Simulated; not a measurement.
# CuZr2Sb3, PBE: a self-consistent calculation at fixed positions

Program: an electronic-structure code (development build), plane waves with its own PAW datasets. The cell matches entry 1526689 of the Crystallography Open Database, at 1.041 times its volume per atom.

## Input

Lengths are in Å, energies in eV and positions fractional. Keys for the starting density, mixing and convergence are left out.

```yaml
crystal:
  lattice:
    - [3.993907, 0.0, 0.0]
    - [0.0, 3.993907, 0.0]
    - [0.0, 0.0, 8.815199]
  atoms:
    - { symbol: Cu, position: [0.0, 0.0, 0.0] }
    - { symbol: Zr, position: [0.0, 0.5, 0.7365] }
    - { symbol: Zr, position: [0.5, 0.0, 0.2635] }
    - { symbol: Sb, position: [0.5, 0.5, 0.0] }
    - { symbol: Sb, position: [0.0, 0.5, 0.3835] }
    - { symbol: Sb, position: [0.5, 0.0, 0.6165] }
kpoints:
  mp_grid: { grid: [5, 5, 2], shift: [0.0, 0.0, 0.5] }
magnetization:
  spin_polarized: false
scf:
  occupations: { method: fermi_dirac, width: 0.0504 }
  lower_state_search: "off"
hamiltonian:
  pseudopotentials: { kind: paw }
  xc: pbe
basis:
  ecutwfc: 420
```

## Result

- Free energy: -34449.0875 eV per cell, -5741.5146 eV per atom (its zero depends on the PAW datasets)
- Energy extrapolated to zero smearing: -34449.0741 eV per cell
- Valence electrons: 88
- k-points at the start of the run: 6
- Spin: not polarised

Electrons near each atom are the smooth valence density's integral over a sphere (radii in Å: Cu 1.40, Zr 1.40, Sb 1.40). The spheres may overlap, only waves up to 11 Å⁻¹ are summed, and the values aren't ionic charges.

| Atom | Electrons |
|---|---|
| Cu 1 | 18.36 |
| Zr 2 | 9.92 |
| Zr 3 | 9.92 |
| Sb 4 | 13.14 |
| Sb 5 | 13.16 |
| Sb 6 | 13.16 |

Long-wave Fourier components of the smooth valence density, as its integral over the cell times exp(-iG·r), in electrons:

| h k l | d, Å | Re | Im |
|---|---|---|---|
| 0 0 1 | 8.815 | 9.66 | 0.00 |
| 0 0 2 | 4.408 | 14.0 | 0.00 |
| 0 1 0 | 3.994 | 5.28 | 0.00 |
| 1 0 0 | 3.994 | 5.28 | 0.00 |
| 0 1 1 | 3.638 | 5.45 | -0.51 |
| 0 1 -1 | 3.638 | 5.45 | 0.51 |
| 1 0 1 | 3.638 | 5.45 | 0.51 |
| 1 0 -1 | 3.638 | 5.45 | -0.51 |
| 0 1 2 | 2.960 | 5.72 | -15.5 |
| 0 1 -2 | 2.960 | 5.72 | 15.5 |
| 1 0 2 | 2.960 | 5.72 | 15.5 |
| 1 0 -2 | 2.960 | 5.72 | -15.5 |
| 0 0 3 | 2.938 | 36.3 | 0.00 |
| 1 1 0 | 2.824 | -5.11 | 0.00 |

This state isn't known to be the ground state.
